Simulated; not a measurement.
# Yb2Zn4, PBEsol: a self-consistent calculation at fixed positions

Program: an electronic-structure code (development build), plane waves with its own PAW datasets. The cell is strained, with displaced atoms. It was generated, and needn't be a real material.

## Input

Lengths are in Å, energies in eV and positions fractional. Keys for the starting density, mixing and convergence are left out.

```yaml
crystal:
  lattice:
    - [-2.351681, 3.66346, 3.795884]
    - [4.654561, -0.03324, 0.002685]
    - [2.298436, 3.649753, -3.814787]
  atoms:
    - { symbol: Yb, position: [0.81032, 0.469178, 0.699321] }
    - { symbol: Yb, position: [0.225224, 0.481974, 0.332205] }
    - { symbol: Zn, position: [0.204707, 0.181407, 0.892278] }
    - { symbol: Zn, position: [0.637826, 0.130121, 0.298097] }
    - { symbol: Zn, position: [0.751631, 0.835624, 0.080416] }
    - { symbol: Zn, position: [0.406892, 0.81459, 0.733706] }
kpoints:
  mp_grid: { grid: [4, 5, 4], shift: [0.0, 0.5, 0.0] }
magnetization:
  spin_polarized: false
scf:
  occupations: { method: fermi_dirac }
  lower_state_search: "off"
hamiltonian:
  pseudopotentials: { kind: paw }
  xc: pbesol
basis:
  ecutwfc: 420
```

## Result

- Free energy: -40477.8786 eV per cell, -6746.3131 eV per atom (its zero depends on the PAW datasets)
- Energy extrapolated to zero smearing: -40477.7518 eV per cell
- Valence electrons: 96
- k-points at the start of the run: 42
- Spin: not polarised

Electrons near each atom are the smooth valence density's integral over a sphere (radii in Å: Yb 1.40, Zn 1.40). The spheres may overlap, only waves up to 11 Å⁻¹ are summed, and the values aren't ionic charges.

| Atom | Electrons |
|---|---|
| Yb 1 | 22.01 |
| Yb 2 | 21.99 |
| Zn 3 | 11.24 |
| Zn 4 | 11.23 |
| Zn 5 | 11.30 |
| Zn 6 | 11.31 |

Long-wave Fourier components of the smooth valence density, as its integral over the cell times exp(-iG·r), in electrons:

| h k l | d, Å | Re | Im |
|---|---|---|---|
| 0 0 1 | 5.287 | -3.50 | 3.61 |
| 1 0 0 | 5.260 | -1.68 | 1.43 |
| 0 1 0 | 3.973 | -17.8 | -4.43 |
| 1 -1 -1 | 3.969 | -7.78 | 4.06 |
| 1 -1 0 | 3.952 | -10.9 | 12.2 |
| 0 1 1 | 3.901 | 15.6 | 0.14 |
| 1 0 -1 | 3.807 | 11.1 | -0.39 |
| 1 0 1 | 3.656 | -8.39 | 6.79 |
| 0 1 -1 | 2.747 | 20.3 | 6.14 |
| 2 -1 -1 | 2.737 | -32.0 | 3.00 |
| 1 -1 -2 | 2.727 | 41.2 | -3.30 |
| 1 1 0 | 2.722 | -17.4 | -1.26 |
| 1 -1 1 | 2.711 | 42.4 | -6.29 |
| 2 -1 0 | 2.702 | 33.9 | -16.7 |

This state isn't known to be the ground state.
